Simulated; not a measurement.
# Cs2NaVCl6, PBE: a self-consistent calculation at fixed positions

Program: an electronic-structure code (development build), plane waves with its own PAW datasets. The cell matches entry 4514492 of the Crystallography Open Database, at 1.024 times its volume per atom.

## Input

Lengths are in Å, energies in eV and positions fractional. Keys for the starting density, mixing and convergence are left out.

```yaml
crystal:
  lattice:
    - [0.0, 5.215838, 5.215838]
    - [5.215838, 0.0, 5.215838]
    - [5.215838, 5.215838, 0.0]
  atoms:
    - { symbol: Cs, position: [0.25, 0.25, 0.25] }
    - { symbol: Cs, position: [0.75, 0.75, 0.75] }
    - { symbol: Na, position: [0.5, 0.5, 0.5] }
    - { symbol: V, position: [0.0, 0.0, 0.0] }
    - { symbol: Cl, position: [0.23135, 0.76865, 0.76865] }
    - { symbol: Cl, position: [0.76865, 0.23135, 0.76865] }
    - { symbol: Cl, position: [0.76865, 0.23135, 0.23135] }
    - { symbol: Cl, position: [0.23135, 0.76865, 0.23135] }
    - { symbol: Cl, position: [0.76865, 0.76865, 0.23135] }
    - { symbol: Cl, position: [0.23135, 0.23135, 0.76865] }
kpoints:
  mp_grid: { grid: [3, 3, 3], shift: [0.0, 0.0, 0.0] }
magnetization:
  spin_polarized: false
scf:
  occupations: { method: fermi_dirac }
  lower_state_search: "off"
hamiltonian:
  pseudopotentials: { kind: paw }
  xc: pbe
basis:
  ecutwfc: 420
```

## Result

- Free energy: -22233.7655 eV per cell, -2223.3765 eV per atom (its zero depends on the PAW datasets)
- Energy extrapolated to zero smearing: -22233.5836 eV per cell
- Valence electrons: 82
- k-points at the start of the run: 4
- Spin: not polarised

Electrons near each atom are the smooth valence density's integral over a sphere (radii in Å: Cs 1.40, Na 1.40, V 1.40, Cl 1.28). The spheres may overlap, only waves up to 11 Å⁻¹ are summed, and the values aren't ionic charges.

| Atom | Electrons |
|---|---|
| Cs 1 | 6.69 |
| Cs 2 | 6.69 |
| Na 3 | 8.23 |
| V 4 | 12.02 |
| Cl 5 | 6.23 |
| Cl 6 | 6.23 |
| Cl 7 | 6.23 |
| Cl 8 | 6.23 |
| Cl 9 | 6.23 |
| Cl 10 | 6.23 |

Long-wave Fourier components of the smooth valence density, as its integral over the cell times exp(-iG·r), in electrons:

| h k l | d, Å | Re | Im |
|---|---|---|---|
| 0 0 1 | 6.023 | 7.42 | 0.00 |
| 0 1 0 | 6.023 | 7.42 | 0.00 |
| 1 0 0 | 6.023 | 7.42 | 0.00 |
| 1 1 1 | 6.023 | 7.42 | 0.00 |
| 0 1 1 | 5.216 | 18.2 | 0.00 |
| 1 0 1 | 5.216 | 18.2 | 0.00 |
| 1 1 0 | 5.216 | 18.2 | 0.00 |
| 0 1 -1 | 3.688 | 16.3 | 0.00 |
| 1 0 -1 | 3.688 | 16.3 | 0.00 |
| 1 1 2 | 3.688 | 16.3 | 0.00 |
| 1 -1 0 | 3.688 | 16.3 | 0.00 |
| 1 2 1 | 3.688 | 16.3 | 0.00 |
| 2 1 1 | 3.688 | 16.3 | 0.00 |
| 0 1 2 | 3.145 | 0.89 | 0.00 |

This state isn't known to be the ground state.
